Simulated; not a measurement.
# N2SbSm2, r2SCAN: a self-consistent calculation at fixed positions

Program: an electronic-structure code (development build), plane waves with its own PAW datasets. The cell is a known structure type with other elements put in, at an estimated volume. It was generated, and needn't be a real material.

## Input

Lengths are in Å, energies in eV and positions fractional. Keys for the starting density, mixing and convergence are left out.

```yaml
crystal:
  lattice:
    - [0.0, 4.010141, 0.0]
    - [4.010141, 0.0, 0.0]
    - [2.005071, 2.005071, -6.35302]
  atoms:
    - { symbol: "N", position: [0.25, 0.75, 0.5] }
    - { symbol: "N", position: [0.75, 0.25, 0.5] }
    - { symbol: Sb, position: [0.0, 0.0, 0.0] }
    - { symbol: Sm, position: [0.344, 0.344, 0.312] }
    - { symbol: Sm, position: [0.656, 0.656, 0.688] }
kpoints:
  mp_grid: { grid: [5, 5, 3], shift: [0.5, 0.5, 0.5] }
magnetization:
  spin_polarized: false
scf:
  occupations: { method: fermi_dirac, width: 0.0135 }
  lower_state_search: standard
hamiltonian:
  pseudopotentials: { kind: paw }
  xc: r2scan
basis:
  ecutwfc: 500
```

## Result

- Free energy: -23779.5656 eV per cell, -4755.9131 eV per atom (its zero depends on the PAW datasets)
- Energy extrapolated to zero smearing: -23779.5632 eV per cell
- Valence electrons: 57
- k-points at the start of the run: 24
- Spin: not polarised

Electrons near each atom are the smooth valence density's integral over a sphere (radii in Å: N 1.02, Sb 1.40, Sm 1.40). The spheres may overlap, only waves up to 11 Å⁻¹ are summed, and the values aren't ionic charges.

| Atom | Electrons |
|---|---|
| N 1 | 4.76 |
| N 2 | 4.76 |
| Sb 3 | 13.03 |
| Sm 4 | 13.80 |
| Sm 5 | 13.80 |

Long-wave Fourier components of the smooth valence density, as its integral over the cell times exp(-iG·r), in electrons:

| h k l | d, Å | Re | Im |
|---|---|---|---|
| 0 0 1 | 6.353 | -6.66 | 0.00 |
| 0 1 0 | 3.824 | -1.15 | 0.00 |
| 1 0 0 | 3.824 | -1.15 | 0.00 |
| 0 1 1 | 3.824 | -1.13 | 0.00 |
| 1 0 1 | 3.824 | -1.13 | 0.00 |
| 0 0 2 | 3.176 | 3.57 | 0.00 |
| 0 1 2 | 2.912 | 25.1 | 0.00 |
| 0 1 -1 | 2.912 | 25.0 | 0.00 |
| 1 0 2 | 2.912 | 25.1 | 0.00 |
| 1 0 -1 | 2.912 | 25.0 | 0.00 |
| 1 -1 0 | 2.836 | 18.0 | 0.00 |
| 1 1 1 | 2.836 | 18.0 | 0.00 |
| 1 1 0 | 2.589 | 8.13 | 0.00 |
| 1 1 2 | 2.589 | 8.09 | 0.00 |

This state isn't known to be the ground state.
